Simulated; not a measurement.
# B2O6Li2Cd2, revPBE: a self-consistent calculation at fixed positions

Program: an electronic-structure code (development build), plane waves with its own PAW datasets. The cell is a known structure type with other elements put in, at an estimated volume, with no exact symmetry. It was generated, and needn't be a real material.

## Input

Lengths are in Å, energies in eV and positions fractional. Keys for the starting density, mixing and convergence are left out.

```yaml
crystal:
  lattice:
    - [1.96461124, 4.02347903, 2.62252003]
    - [6.04621879, 0.00465966, -0.00748982]
    - [-0.02610926, 0.13005003, -5.25098745]
  atoms:
    - { symbol: B, position: [0.181102, 0.691655, 0.936102] }
    - { symbol: B, position: [0.828292, 0.280174, 0.074664] }
    - { symbol: O, position: [0.364293, 0.835657, 0.842429] }
    - { symbol: O, position: [0.646637, 0.160032, 0.133338] }
    - { symbol: O, position: [0.246598, 0.684924, 0.196624] }
    - { symbol: O, position: [0.731242, 0.289568, 0.777192] }
    - { symbol: Li, position: [0.410708, 0.345895, 0.346506] }
    - { symbol: Li, position: [0.584418, 0.648453, 0.666209] }
    - { symbol: Cd, position: [0.108836, 0.277227, 0.716438] }
    - { symbol: Cd, position: [0.827926, 0.755348, 0.240405] }
    - { symbol: O, position: [0.106375, 0.299408, 0.334638] }
    - { symbol: O, position: [0.973462, 0.682935, 0.718557] }
kpoints:
  mp_grid: { grid: [5, 4, 4], shift: [0.0, 0.0, 0.5] }
magnetization:
  spin_polarized: false
scf:
  occupations: { method: fermi_dirac, width: 0.0165 }
  lower_state_search: "off"
hamiltonian:
  pseudopotentials: { kind: paw }
  xc: revpbe
basis:
  ecutwfc: 420
```

## Result

- Free energy: -20660.5206 eV per cell, -1721.7101 eV per atom (its zero depends on the PAW datasets)
- Energy extrapolated to zero smearing: -20660.5206 eV per cell
- Valence electrons: 88
- k-points at the start of the run: 40
- Spin: not polarised

Electrons near each atom are the smooth valence density's integral over a sphere (radii in Å: B 1.15, O 0.95, Li 1.40, Cd 1.40). The spheres may overlap, only waves up to 11 Å⁻¹ are summed, and the values aren't ionic charges.

| Atom | Electrons |
|---|---|
| B 1 | 6.44 |
| B 2 | 4.47 |
| O 3 | 5.67 |
| O 4 | 5.75 |
| O 5 | 6.03 |
| O 6 | 5.88 |
| Li 7 | 4.42 |
| Li 8 | 3.65 |
| Cd 9 | 18.94 |
| Cd 10 | 18.82 |
| O 11 | 5.86 |
| O 12 | 6.14 |

Long-wave Fourier components of the smooth valence density, as its integral over the cell times exp(-iG·r), in electrons:

| h k l | d, Å | Re | Im |
|---|---|---|---|
| 0 1 0 | 5.454 | -8.03 | -0.30 |
| 0 0 1 | 4.468 | 4.03 | 1.04 |
| 1 0 -1 | 4.368 | -22.2 | -0.46 |
| 1 1 0 | 4.272 | -16.8 | 0.57 |
| 1 0 0 | 4.086 | 19.6 | 1.59 |
| 0 1 1 | 3.913 | 24.4 | 2.99 |
| 1 1 -1 | 3.902 | -13.3 | 0.93 |
| 0 1 -1 | 3.130 | -13.3 | 8.29 |
| 1 -1 -1 | 3.066 | -4.69 | 5.32 |
| 1 2 0 | 2.925 | -12.7 | -0.79 |
| 1 -1 0 | 2.750 | 2.81 | 6.00 |
| 0 2 0 | 2.727 | -44.0 | 2.76 |
| 1 1 1 | 2.635 | 27.5 | 6.23 |
| 1 0 -2 | 2.626 | -21.8 | 0.65 |

This state isn't known to be the ground state.
